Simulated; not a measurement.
# Lu, PBE: a self-consistent calculation at fixed positions

Program: an electronic-structure code (development build), plane waves with its own PAW datasets. The system is an isolated atom, molecule or cluster in a periodic box.

## Input

Lengths are in Å, energies in eV and positions fractional. Keys for the starting density, mixing and convergence are left out.

```yaml
crystal:
  lattice:
    - [11.349348, 0.0, 0.0]
    - [0.0, 11.351491, 0.0]
    - [0.0, 0.0, 11.08093]
  atoms:
    - { symbol: Lu, position: [0.5, 0.5, 0.5], spin: 1.0 }
kpoints:
  mp_grid: { grid: [1, 1, 1], shift: [0.0, 0.0, 0.0] }
magnetization:
  spin_polarized: true
scf:
  occupations: { method: fermi_dirac }
hamiltonian:
  pseudopotentials: { kind: paw }
  xc: pbe
basis:
  ecutwfc: 420
```

## Result

- Free energy: -14728.3206 eV per cell, -14728.3206 eV per atom (its zero depends on the PAW datasets)
- Energy extrapolated to zero smearing: -14728.2312 eV per cell
- Valence electrons: 25
- k-points at the start of the run: 1
- Spin: collinear
- Total spin moment of the cell: about 1.0 μB

Electrons near each atom are the smooth valence density's integral over a sphere (radii in Å: Lu 1.40). The spheres may overlap, only waves up to 11 Å⁻¹ are summed, and the values aren't ionic charges. The spin moments are the program's own, from other spheres that don't overlap.

| Atom | Electrons | Spin moment, μB |
|---|---|---|
| Lu 1 | 22.71 | 0.98 |

Long-wave Fourier components of the smooth valence density, as its integral over the cell times exp(-iG·r), in electrons:

| h k l | d, Å | Re | Im |
|---|---|---|---|
| 0 1 0 | 11.351 | -24.1 | 0.00 |
| 1 0 0 | 11.349 | -24.1 | 0.00 |
| 0 0 1 | 11.081 | -24.0 | 0.00 |
| 1 1 0 | 8.026 | 23.2 | 0.00 |
| 1 -1 0 | 8.026 | 23.2 | 0.00 |
| 0 1 1 | 7.929 | 23.2 | 0.00 |
| 0 1 -1 | 7.929 | 23.2 | 0.00 |
| 1 0 1 | 7.929 | 23.2 | 0.00 |
| 1 0 -1 | 7.929 | 23.2 | 0.00 |
| 1 1 1 | 6.500 | -22.5 | 0.00 |
| 1 1 -1 | 6.500 | -22.5 | 0.00 |
| 1 -1 1 | 6.500 | -22.5 | 0.00 |
| 1 -1 -1 | 6.500 | -22.5 | 0.00 |
| 0 2 0 | 5.676 | 21.9 | 0.00 |

This state isn't known to be the ground state.
